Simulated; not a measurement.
# Ba3Ge2Cl2O5, r2SCAN: a self-consistent calculation at fixed positions

Program: an electronic-structure code (development build), plane waves with its own PAW datasets. The cell is a known structure type with other elements put in, at an estimated volume. It was generated, and needn't be a real material.

## Input

Lengths are in Å, energies in eV and positions fractional. Keys for the starting density, mixing and convergence are left out.

```yaml
crystal:
  lattice:
    - [0.0, 4.138702, 0.0]
    - [4.138702, 0.0, 0.0]
    - [2.069351, 2.069351, -12.178486]
  atoms:
    - { symbol: Ba, position: [0.5, 0.5, 0.0] }
    - { symbol: Ba, position: [0.3386, 0.3386, 0.3228] }
    - { symbol: Ba, position: [0.6614, 0.6614, 0.6772] }
    - { symbol: Ge, position: [0.0822, 0.0822, 0.8356] }
    - { symbol: Ge, position: [0.9178, 0.9178, 0.1644] }
    - { symbol: Cl, position: [0.2053, 0.2053, 0.5894] }
    - { symbol: Cl, position: [0.7947, 0.7947, 0.4106] }
    - { symbol: O, position: [0.594, 0.094, 0.812] }
    - { symbol: O, position: [0.094, 0.594, 0.812] }
    - { symbol: O, position: [0.406, 0.906, 0.188] }
    - { symbol: O, position: [0.906, 0.406, 0.188] }
    - { symbol: O, position: [0.0, 0.0, 0.0] }
kpoints:
  mp_grid: { grid: [5, 5, 2], shift: [0.5, 0.5, 0.0] }
magnetization:
  spin_polarized: false
scf:
  occupations: { method: fermi_dirac }
  lower_state_search: "off"
hamiltonian:
  pseudopotentials: { kind: paw }
  xc: r2scan
total_charge: -2
basis:
  ecutwfc: 500
```

## Result

- Free energy: -31500.3491 eV per cell, -2625.0291 eV per atom (its zero depends on the PAW datasets)
- Energy extrapolated to zero smearing: -31500.3280 eV per cell
- Valence electrons: 104
- k-points at the start of the run: 18
- Spin: not polarised

Electrons near each atom are the smooth valence density's integral over a sphere (radii in Å: Ba 1.40, Ge 1.40, Cl 1.28, O 0.95). The spheres may overlap, only waves up to 11 Å⁻¹ are summed, and the values aren't ionic charges.

| Atom | Electrons |
|---|---|
| Ba 1 | 7.36 |
| Ba 2 | 7.51 |
| Ba 3 | 7.51 |
| Ge 4 | 13.36 |
| Ge 5 | 13.36 |
| Cl 6 | 6.36 |
| Cl 7 | 6.36 |
| O 8 | 5.72 |
| O 9 | 5.72 |
| O 10 | 5.72 |
| O 11 | 5.72 |
| O 12 | 5.72 |

Long-wave Fourier components of the smooth valence density, as its integral over the cell times exp(-iG·r), in electrons:

| h k l | d, Å | Re | Im |
|---|---|---|---|
| 0 0 1 | 12.178 | 18.6 | 0.00 |
| 0 0 2 | 6.089 | -19.1 | 0.00 |
| 0 1 0 | 4.080 | 16.3 | 0.00 |
| 0 1 1 | 4.080 | 16.3 | 0.00 |
| 1 0 0 | 4.080 | 16.3 | 0.00 |
| 1 0 1 | 4.080 | 16.3 | 0.00 |
| 0 0 3 | 4.059 | -19.5 | 0.00 |
| 0 1 2 | 3.687 | 3.50 | 0.00 |
| 0 1 -1 | 3.687 | 3.50 | 0.00 |
| 1 0 2 | 3.687 | 3.50 | 0.00 |
| 1 0 -1 | 3.687 | 3.50 | 0.00 |
| 0 1 3 | 3.154 | -11.0 | 0.00 |
| 0 1 -2 | 3.154 | -11.0 | 0.00 |
| 1 0 3 | 3.154 | -11.0 | 0.00 |

This state isn't known to be the ground state.
